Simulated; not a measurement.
# Pr2Fe2O2As2, PBE: a self-consistent calculation at fixed positions

Program: an electronic-structure code (development build), plane waves with its own PAW datasets. The cell matches entry 1521789 of the Crystallography Open Database, at 1.013 times its volume per atom.

## Input

Lengths are in Å, energies in eV and positions fractional. Keys for the starting density, mixing and convergence are left out.

```yaml
crystal:
  lattice:
    - [4.002182, 0.0, 0.0]
    - [0.0, 4.002182, 0.0]
    - [0.0, 0.0, 8.632059]
  atoms:
    - { symbol: Pr, position: [0.25, 0.25, 0.1399] }
    - { symbol: Pr, position: [0.75, 0.75, 0.8601] }
    - { symbol: Fe, position: [0.75, 0.25, 0.5] }
    - { symbol: Fe, position: [0.25, 0.75, 0.5] }
    - { symbol: O, position: [0.75, 0.25, 0.0] }
    - { symbol: O, position: [0.25, 0.75, 0.0] }
    - { symbol: As, position: [0.25, 0.25, 0.6565] }
    - { symbol: As, position: [0.75, 0.75, 0.3435] }
kpoints:
  mp_grid: { grid: [5, 5, 2], shift: [0.0, 0.0, 0.5] }
magnetization:
  spin_polarized: false
scf:
  occupations: { method: fermi_dirac }
  lower_state_search: "off"
hamiltonian:
  pseudopotentials: { kind: paw }
  xc: pbe
basis:
  ecutwfc: 420
```

## Result

- Free energy: -33685.3405 eV per cell, -4210.6676 eV per atom (its zero depends on the PAW datasets)
- Energy extrapolated to zero smearing: -33684.8689 eV per cell
- Valence electrons: 100
- k-points at the start of the run: 6
- Spin: not polarised

Electrons near each atom are the smooth valence density's integral over a sphere (radii in Å: Pr 1.40, Fe 1.40, O 0.95, As 1.40). The spheres may overlap, only waves up to 11 Å⁻¹ are summed, and the values aren't ionic charges.

| Atom | Electrons |
|---|---|
| Pr 1 | 10.47 |
| Pr 2 | 10.47 |
| Fe 3 | 15.77 |
| Fe 4 | 15.77 |
| O 5 | 5.70 |
| O 6 | 5.70 |
| As 7 | 14.28 |
| As 8 | 14.28 |

Long-wave Fourier components of the smooth valence density, as its integral over the cell times exp(-iG·r), in electrons:

| h k l | d, Å | Re | Im |
|---|---|---|---|
| 0 0 1 | 8.632 | -20.0 | 0.00 |
| 0 0 2 | 4.316 | 25.0 | 0.00 |
| 0 1 1 | 3.631 | 7.83 | 0.00 |
| 0 1 -1 | 3.631 | -7.83 | 0.00 |
| 1 0 1 | 3.631 | 7.83 | 0.00 |
| 1 0 -1 | 3.631 | -7.83 | 0.00 |
| 0 1 2 | 2.935 | -28.9 | 0.00 |
| 0 1 -2 | 2.935 | 28.9 | 0.00 |
| 1 0 2 | 2.935 | -28.9 | 0.00 |
| 1 0 -2 | 2.935 | 28.9 | 0.00 |
| 0 0 3 | 2.877 | -3.52 | 0.00 |
| 1 1 0 | 2.830 | 1.19 | 0.00 |
| 1 -1 0 | 2.830 | -1.19 | 0.00 |
| 1 1 1 | 2.689 | -8.74 | 0.00 |

This state isn't known to be the ground state.
